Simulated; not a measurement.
# CaF6Pd, r2SCAN: a self-consistent calculation at fixed positions

Program: an electronic-structure code (development build), plane waves with its own PAW datasets. The cell is disordered. It was generated, and needn't be a real material.

## Input

Lengths are in Å, energies in eV and positions fractional. Keys for the starting density, mixing and convergence are left out.

```yaml
crystal:
  lattice:
    - [4.768699, 0.734038, -0.625523]
    - [0.217554, 4.801221, 0.592015]
    - [1.208141, 0.329037, 5.321875]
  atoms:
    - { symbol: Ca, position: [0.507215, 0.271446, 0.023683] }
    - { symbol: F, position: [0.976949, 0.829783, 0.988812] }
    - { symbol: F, position: [0.966083, 0.454898, 0.189672] }
    - { symbol: F, position: [0.342038, 0.846166, 0.808669] }
    - { symbol: F, position: [0.320651, 0.700228, 0.507864] }
    - { symbol: F, position: [0.27141, 0.318883, 0.512916] }
    - { symbol: F, position: [0.688038, 0.657939, 0.374125] }
    - { symbol: Pd, position: [0.878202, 0.036446, 0.533651] }
kpoints:
  mp_grid: { grid: [4, 4, 4], shift: [0.5, 0.5, 0.5] }
magnetization:
  spin_polarized: false
scf:
  occupations: { method: cold, width: 0.2185 }
  lower_state_search: "off"
hamiltonian:
  pseudopotentials: { kind: paw }
  xc: r2scan
basis:
  ecutwfc: 500
```

## Result

- Free energy: -13654.8247 eV per cell, -1706.8531 eV per atom (its zero depends on the PAW datasets)
- Energy extrapolated to zero smearing: -13654.8287 eV per cell
- Valence electrons: 70
- k-points at the start of the run: 32
- Spin: not polarised

Electrons near each atom are the smooth valence density's integral over a sphere (radii in Å: Ca 1.40, F 0.96, Pd 1.40). The spheres may overlap, only waves up to 11 Å⁻¹ are summed, and the values aren't ionic charges.

| Atom | Electrons |
|---|---|
| Ca 1 | 8.08 |
| F 2 | 6.55 |
| F 3 | 6.57 |
| F 4 | 6.58 |
| F 5 | 6.48 |
| F 6 | 6.56 |
| F 7 | 6.51 |
| Pd 8 | 16.64 |

Long-wave Fourier components of the smooth valence density, as its integral over the cell times exp(-iG·r), in electrons:

| h k l | d, Å | Re | Im |
|---|---|---|---|
| 0 0 1 | 5.356 | -13.7 | -1.17 |
| 1 0 0 | 4.776 | 6.52 | 1.25 |
| 0 1 0 | 4.692 | 5.92 | 4.10 |
| 0 1 1 | 3.881 | -8.27 | 13.2 |
| 1 0 1 | 3.694 | 4.67 | -5.50 |
| 1 1 0 | 3.658 | 8.96 | 7.79 |
| 1 0 -1 | 3.448 | -11.9 | 2.08 |
| 1 1 1 | 3.328 | -8.93 | 13.9 |
| 0 1 -1 | 3.259 | -1.35 | -13.2 |
| 1 -1 0 | 3.104 | 5.97 | 4.61 |
| 1 1 -1 | 2.785 | -4.24 | -7.24 |
| 1 -1 -1 | 2.772 | -7.91 | -20.3 |
| 0 0 2 | 2.678 | 22.0 | -1.39 |
| 1 -1 1 | 2.607 | -13.0 | -23.2 |

This state isn't known to be the ground state.
